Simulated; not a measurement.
# Au2Rh2I6, PBEsol: a self-consistent calculation at fixed positions

Program: an electronic-structure code (development build), plane waves with its own PAW datasets. The cell is a known structure type with other elements put in, at an estimated volume. It was generated, and needn't be a real material.

## Input

Lengths are in Å, energies in eV and positions fractional. Keys for the starting density, mixing and convergence are left out.

```yaml
crystal:
  lattice:
    - [3.145332, 3.699754, 5.505702]
    - [3.145332, -3.699754, 5.505702]
    - [8.139272, 0.0, 0.0]
  atoms:
    - { symbol: Au, position: [0.0, 0.0, 0.0] }
    - { symbol: Au, position: [0.5, 0.5, 0.5] }
    - { symbol: Rh, position: [0.7328, 0.7328, 0.7643] }
    - { symbol: Rh, position: [0.2672, 0.2672, 0.2357] }
    - { symbol: I, position: [0.27012, 0.80132, 0.18228] }
    - { symbol: I, position: [0.19868, 0.72988, 0.81772] }
    - { symbol: I, position: [0.72988, 0.19868, 0.81772] }
    - { symbol: I, position: [0.80132, 0.27012, 0.18228] }
    - { symbol: I, position: [0.71716, 0.71716, 0.35074] }
    - { symbol: I, position: [0.28284, 0.28284, 0.64926] }
kpoints:
  mp_grid: { grid: [3, 3, 3], shift: [0.0, 0.0, 0.0] }
magnetization:
  spin_polarized: false
scf:
  occupations: { method: fermi_dirac }
  lower_state_search: "off"
hamiltonian:
  pseudopotentials: { kind: paw }
  xc: pbesol
total_charge: -1
basis:
  ecutwfc: 420
```

## Result

- Free energy: -83267.2929 eV per cell, -8326.7293 eV per atom (its zero depends on the PAW datasets)
- Energy extrapolated to zero smearing: -83266.9365 eV per cell
- Valence electrons: 175
- k-points at the start of the run: 10
- Spin: not polarised

Electrons near each atom are the smooth valence density's integral over a sphere (radii in Å: Au 1.40, Rh 1.40, I 1.40). The spheres may overlap, only waves up to 11 Å⁻¹ are summed, and the values aren't ionic charges.

| Atom | Electrons |
|---|---|
| Au 1 | 18.36 |
| Au 2 | 18.18 |
| Rh 3 | 15.68 |
| Rh 4 | 15.68 |
| I 5 | 15.19 |
| I 6 | 15.19 |
| I 7 | 15.19 |
| I 8 | 15.19 |
| I 9 | 15.22 |
| I 10 | 15.22 |

Long-wave Fourier components of the smooth valence density, as its integral over the cell times exp(-iG·r), in electrons:

| h k l | d, Å | Re | Im |
|---|---|---|---|
| 0 0 1 | 7.067 | 9.84 | 0.00 |
| 0 1 0 | 6.142 | -3.73 | 0.00 |
| 1 0 0 | 6.142 | -3.73 | 0.00 |
| 1 1 1 | 6.029 | 8.76 | 0.00 |
| 1 1 0 | 5.506 | 29.0 | 0.00 |
| 1 0 1 | 5.441 | 30.0 | 0.00 |
| 0 1 1 | 5.441 | 30.0 | 0.00 |
| 0 1 -1 | 4.107 | 40.7 | 0.00 |
| 1 0 -1 | 4.107 | 40.7 | 0.00 |
| 1 1 2 | 4.013 | 25.0 | 0.00 |
| 1 -1 0 | 3.700 | 29.2 | 0.00 |
| 1 2 1 | 3.670 | 26.3 | 0.00 |
| 2 1 1 | 3.670 | 26.3 | 0.00 |
| 1 1 -1 | 3.569 | 47.9 | 0.00 |

This state isn't known to be the ground state.
